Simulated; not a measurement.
# S4Cs2Pd3Zn, PBE: a self-consistent calculation at fixed positions

Program: an electronic-structure code (development build), plane waves with its own PAW datasets. The cell is a crystal's, with a point defect. It was generated, and needn't be a real material.

## Input

Lengths are in Å, energies in eV and positions fractional. Keys for the starting density, mixing and convergence are left out.

```yaml
crystal:
  lattice:
    - [3.256582, -0.000184, 5.510169]
    - [3.259742, -7.256364, -0.000857]
    - [3.251158, -0.005072, -5.50543]
  atoms:
    - { symbol: S, position: [0.553486, 0.215049, 0.212332] }
    - { symbol: S, position: [0.230594, 0.209793, 0.565961] }
    - { symbol: S, position: [0.443303, 0.786163, 0.781778] }
    - { symbol: S, position: [0.773008, 0.787109, 0.442318] }
    - { symbol: Cs, position: [0.168131, 0.672811, 0.166242] }
    - { symbol: Cs, position: [0.834735, 0.336857, 0.829983] }
    - { symbol: Pd, position: [0.50707, 0.994697, 0.501885] }
    - { symbol: Pd, position: [0.989383, 0.0081, 0.478874] }
    - { symbol: Pd, position: [0.508728, 0.996695, 0.01129] }
    - { symbol: Zn, position: [0.232894, 0.438941, 0.719581] }
kpoints:
  mp_grid: { grid: [4, 3, 4], shift: [0.0, 0.5, 0.5] }
magnetization:
  spin_polarized: false
scf:
  occupations: { method: fermi_dirac }
  lower_state_search: "off"
hamiltonian:
  pseudopotentials: { kind: paw }
  xc: pbe
basis:
  ecutwfc: 420
```

## Result

- Free energy: -39192.5352 eV per cell, -3919.2535 eV per atom (its zero depends on the PAW datasets)
- Energy extrapolated to zero smearing: -39192.4861 eV per cell
- Valence electrons: 108
- k-points at the start of the run: 24
- Spin: not polarised

Electrons near each atom are the smooth valence density's integral over a sphere (radii in Å: S 1.32, Cs 1.40, Pd 1.40, Zn 1.40). The spheres may overlap, only waves up to 11 Å⁻¹ are summed, and the values aren't ionic charges.

| Atom | Electrons |
|---|---|
| S 1 | 5.39 |
| S 2 | 5.45 |
| S 3 | 5.29 |
| S 4 | 5.38 |
| Cs 5 | 6.68 |
| Cs 6 | 6.69 |
| Pd 7 | 17.38 |
| Pd 8 | 17.32 |
| Pd 9 | 17.40 |
| Zn 10 | 11.18 |

Long-wave Fourier components of the smooth valence density, as its integral over the cell times exp(-iG·r), in electrons:

| h k l | d, Å | Re | Im |
|---|---|---|---|
| 0 1 0 | 7.254 | 37.2 | -3.82 |
| 1 0 -1 | 5.508 | -23.6 | 0.87 |
| 1 1 0 | 5.231 | -21.7 | 9.94 |
| 0 1 1 | 5.228 | -10.6 | -11.4 |
| 1 0 0 | 5.228 | -15.8 | -7.98 |
| 0 0 1 | 5.221 | -17.9 | 7.63 |
| 1 -1 -1 | 4.388 | -12.6 | -5.23 |
| 1 1 -1 | 4.385 | -11.7 | 4.59 |
| 1 2 0 | 3.663 | -11.5 | -5.98 |
| 0 2 1 | 3.663 | -26.4 | 4.12 |
| 1 -1 0 | 3.660 | -15.9 | 12.2 |
| 0 1 -1 | 3.657 | -20.2 | 12.2 |
| 0 2 0 | 3.627 | 29.6 | 6.64 |
| 1 1 1 | 3.254 | -0.33 | -6.57 |

This state isn't known to be the ground state.
